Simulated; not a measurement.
# O2Pa2Br6, PBE0: a self-consistent calculation at fixed positions

Program: an electronic-structure code (development build), plane waves with its own PAW datasets. The cell matches entry 2106490 of the Crystallography Open Database, at 1.021 times its volume per atom.

## Input

Lengths are in Å, energies in eV and positions fractional. Keys for the starting density, mixing and convergence are left out.

```yaml
crystal:
  lattice:
    - [0.0, 3.897654, 0.0]
    - [8.51372, -1.948827, 0.0]
    - [3.773102, 0.0, -8.607622]
  atoms:
    - { symbol: O, position: [0.731, 0.462, 0.579] }
    - { symbol: O, position: [0.269, 0.538, 0.421] }
    - { symbol: Pa, position: [0.196, 0.392, 0.6849] }
    - { symbol: Pa, position: [0.804, 0.608, 0.3151] }
    - { symbol: Br, position: [0.33, 0.66, 0.7505] }
    - { symbol: Br, position: [0.67, 0.34, 0.2495] }
    - { symbol: Br, position: [0.6169, 0.2338, 0.9341] }
    - { symbol: Br, position: [0.3831, 0.7662, 0.0659] }
    - { symbol: Br, position: [0.0479, 0.0958, 0.6497] }
    - { symbol: Br, position: [0.9521, 0.9042, 0.3503] }
kpoints:
  mp_grid: { grid: [3, 1, 1], shift: [0, 0, 0] }
magnetization:
  spin_polarized: false
scf:
  occupations: { method: fermi_dirac }
hamiltonian:
  pseudopotentials: { kind: paw }
  xc: pbe0
basis:
  ecutwfc: 420
```

## Result

The hybrid ran on the mesh above. Its free energy and density were then corrected to a 5×3×2 mesh, by adding the change that a PBE run showed between the two meshes.

- Free energy: -45151.0328 eV per cell, -4515.1033 eV per atom (its zero depends on the PAW datasets)
- Valence electrons: 80
- k-points at the start of the run: 2
- Spin: not polarised

Electrons near each atom are the smooth valence density's integral over a sphere (radii in Å: O 0.95, Pa 1.40, Br 1.40). The spheres may overlap, only waves up to 11 Å⁻¹ are summed, and the values aren't ionic charges.

| Atom | Electrons |
|---|---|
| O 1 | 5.86 |
| O 2 | 5.86 |
| Pa 3 | 9.73 |
| Pa 4 | 9.73 |
| Br 5 | 6.15 |
| Br 6 | 6.15 |
| Br 7 | 6.12 |
| Br 8 | 6.12 |
| Br 9 | 6.12 |
| Br 10 | 6.12 |

Long-wave Fourier components of the smooth valence density, as its integral over the cell times exp(-iG·r), in electrons:

| h k l | d, Å | Re | Im |
|---|---|---|---|
| 0 0 1 | 8.608 | -14.9 | 0.00 |
| 0 1 0 | 7.798 | -23.1 | 0.00 |
| 0 1 1 | 7.457 | 25.1 | 0.00 |
| 0 1 -1 | 4.885 | -0.57 | 0.00 |
| 0 1 2 | 4.637 | -1.41 | 0.00 |
| 0 0 2 | 4.304 | -10.2 | 0.00 |
| 0 2 1 | 4.250 | -18.7 | 0.00 |
| 0 2 0 | 3.899 | 3.31 | 0.00 |
| 1 0 0 | 3.781 | 0.91 | 0.00 |
| 1 -1 0 | 3.781 | 0.91 | 0.00 |
| 0 2 2 | 3.729 | 7.17 | 0.00 |
| 1 0 1 | 3.593 | 2.17 | 0.00 |
| 1 -1 -1 | 3.593 | 2.17 | 0.00 |
| 1 0 -1 | 3.344 | -19.6 | 0.00 |

This state isn't known to be the ground state.
